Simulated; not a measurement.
# K2Nb2Se8Au4, r2SCAN: a self-consistent calculation at fixed positions

Program: an electronic-structure code (development build), plane waves with its own PAW datasets. The cell is a known structure type with other elements put in, at an estimated volume. It was generated, and needn't be a real material.

## Input

Lengths are in Å, energies in eV and positions fractional. Keys for the starting density, mixing and convergence are left out.

```yaml
crystal:
  lattice:
    - [-7.718237, 0.0, 0.0]
    - [0.0, 0.0, 5.676538]
    - [0.0, 9.483661, 2.838269]
  atoms:
    - { symbol: K, position: [0.75, 0.4585, 0.362] }
    - { symbol: K, position: [0.25, 0.8205, 0.638] }
    - { symbol: Nb, position: [0.75, 0.9982, 0.77926] }
    - { symbol: Nb, position: [0.25, 0.77746, 0.22074] }
    - { symbol: Se, position: [0.75, 0.64814, 0.99196] }
    - { symbol: Se, position: [0.25, 0.6401, 0.00804] }
    - { symbol: Au, position: [0.75, 0.47267, 0.78263] }
    - { symbol: Au, position: [0.25, 0.2553, 0.21737] }
    - { symbol: Se, position: [0.00575, 0.24472, 0.782] }
    - { symbol: Se, position: [0.99425, 0.02672, 0.218] }
    - { symbol: Se, position: [0.49425, 0.24472, 0.782] }
    - { symbol: Se, position: [0.50575, 0.02672, 0.218] }
    - { symbol: Au, position: [0.0, 0.91155, 0.0] }
    - { symbol: Au, position: [0.5, 0.91155, 0.0] }
    - { symbol: Se, position: [0.75, 0.85879, 0.57522] }
    - { symbol: Se, position: [0.25, 0.43401, 0.42478] }
kpoints:
  mp_grid: { grid: [3, 4, 2], shift: [0.0, 0.0, 0.5] }
magnetization:
  spin_polarized: false
scf:
  occupations: { method: gaussian, width: 0.1138 }
  lower_state_search: "off"
hamiltonian:
  pseudopotentials: { kind: paw }
  xc: r2scan
basis:
  ecutwfc: 500
```

## Result

- Free energy: -108700.1761 eV per cell, -6793.7610 eV per atom (its zero depends on the PAW datasets)
- Energy extrapolated to zero smearing: -108700.1761 eV per cell
- Valence electrons: 248
- k-points at the start of the run: 8
- Spin: not polarised

Electrons near each atom are the smooth valence density's integral over a sphere (radii in Å: K 1.40, Nb 1.40, Se 1.40, Au 1.40). The spheres may overlap, only waves up to 11 Å⁻¹ are summed, and the values aren't ionic charges.

| Atom | Electrons |
|---|---|
| K 1 | 7.80 |
| K 2 | 7.80 |
| Nb 3 | 11.69 |
| Nb 4 | 11.69 |
| Se 5 | 15.36 |
| Se 6 | 15.36 |
| Au 7 | 18.25 |
| Au 8 | 18.25 |
| Se 9 | 15.38 |
| Se 10 | 15.38 |
| Se 11 | 15.38 |
| Se 12 | 15.38 |
| Au 13 | 18.24 |
| Au 14 | 18.24 |
| Se 15 | 15.19 |
| Se 16 | 15.19 |

Long-wave Fourier components of the smooth valence density, as its integral over the cell times exp(-iG·r), in electrons:

| h k l | d, Å | Re | Im |
|---|---|---|---|
| 0 0 1 | 9.484 | 52.5 | 0.00 |
| 1 0 1 | 5.986 | -54.9 | 0.00 |
| 1 0 -1 | 5.986 | 54.9 | 0.00 |
| 0 1 0 | 5.438 | 26.7 | 7.51 |
| 0 1 1 | 5.438 | 26.7 | 7.51 |
| 0 0 2 | 4.742 | -24.6 | 0.00 |
| 1 1 0 | 4.446 | -12.6 | 6.30 |
| 1 1 1 | 4.446 | 12.6 | -6.30 |
| 1 -1 0 | 4.446 | 12.6 | 6.30 |
| 1 -1 -1 | 4.446 | -12.6 | -6.30 |
| 0 1 2 | 4.224 | 13.3 | 35.5 |
| 0 1 -1 | 4.224 | 13.3 | 35.5 |
| 1 0 2 | 4.040 | -11.1 | 0.00 |
| 1 0 -2 | 4.040 | 11.1 | 0.00 |

This state isn't known to be the ground state.
